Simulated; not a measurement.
# Si4Nd2Ni4, PBE: a self-consistent calculation at fixed positions

Program: an electronic-structure code (development build), plane waves with its own PAW datasets. The cell matches entry 1526937 of the Crystallography Open Database, at 0.986 times its volume per atom.

## Input

Lengths are in Å, energies in eV and positions fractional. Keys for the starting density, mixing and convergence are left out.

```yaml
crystal:
  lattice:
    - [0.0, 0.0, 9.55817176]
    - [4.0091967, 0.0, 0.0]
    - [0.0, 4.0091967, 0.0]
  atoms:
    - { symbol: Si, position: [0.372, 0.0, 0.0] }
    - { symbol: Si, position: [0.872, 0.5, 0.5] }
    - { symbol: Si, position: [0.128, 0.5, 0.5] }
    - { symbol: Si, position: [0.628, 0.0, 0.0] }
    - { symbol: Nd, position: [0.0, 0.0, 0.0], spin: 3.0 }
    - { symbol: Nd, position: [0.5, 0.5, 0.5], spin: -3.0 }
    - { symbol: Ni, position: [0.25, 0.5, 0.0], spin: 2.0 }
    - { symbol: Ni, position: [0.75, 0.0, 0.5], spin: -2.0 }
    - { symbol: Ni, position: [0.25, 0.0, 0.5], spin: 2.0 }
    - { symbol: Ni, position: [0.75, 0.5, 0.0], spin: -2.0 }
kpoints:
  mp_grid: { grid: [2, 5, 5], shift: [0.5, 0.5, 0.5] }
magnetization:
  spin_polarized: true
scf:
  occupations: { method: fermi_dirac }
hamiltonian:
  pseudopotentials: { kind: paw }
  xc: pbe
basis:
  ecutwfc: 420
```

## Result

- Free energy: -40571.8756 eV per cell, -4057.1876 eV per atom (its zero depends on the PAW datasets)
- Energy extrapolated to zero smearing: -40571.6713 eV per cell
- Valence electrons: 116
- k-points at the start of the run: 25 (the crystal's symmetry wasn't imposed)
- Spin: collinear
- Total spin moment of the cell: about 0.0 μB

Electrons near each atom are the smooth valence density's integral over a sphere (radii in Å: Si 1.40, Nd 1.40, Ni 1.38). The spheres may overlap, only waves up to 11 Å⁻¹ are summed, and the values aren't ionic charges. The spin moments are the program's own, from other spheres that don't overlap.

| Atom | Electrons | Spin moment, μB |
|---|---|---|
| Si 1 | 3.72 | 0.01 |
| Si 2 | 3.72 | -0.01 |
| Si 3 | 3.72 | -0.01 |
| Si 4 | 3.72 | 0.01 |
| Nd 5 | 11.63 | 3.10 |
| Nd 6 | 11.63 | -3.10 |
| Ni 7 | 17.94 | 0.00 |
| Ni 8 | 17.94 | 0.00 |
| Ni 9 | 17.94 | 0.00 |
| Ni 10 | 17.94 | 0.00 |

Long-wave Fourier components of the smooth valence density, as its integral over the cell times exp(-iG·r), in electrons:

| h k l | d, Å | Re | Im |
|---|---|---|---|
| 2 0 0 | 4.779 | -44.2 | 0.00 |
| 1 0 1 | 3.697 | 11.6 | 0.00 |
| 1 0 -1 | 3.697 | 11.6 | 0.00 |
| 1 1 0 | 3.697 | 11.6 | 0.00 |
| 1 -1 0 | 3.697 | 11.6 | 0.00 |
| 0 1 1 | 2.835 | -37.3 | 0.00 |
| 0 1 -1 | 2.835 | -37.3 | 0.00 |
| 3 0 1 | 2.494 | 11.6 | 0.00 |
| 3 0 -1 | 2.494 | 11.6 | 0.00 |
| 3 1 0 | 2.494 | 11.6 | 0.00 |
| 3 -1 0 | 2.494 | 11.6 | 0.00 |
| 2 1 1 | 2.438 | 57.9 | 0.00 |
| 2 1 -1 | 2.438 | 57.9 | 0.00 |
| 2 -1 1 | 2.438 | 57.9 | 0.00 |

This state isn't known to be the ground state. An open f shell has many self-consistent states, and a run often ends in a higher one.
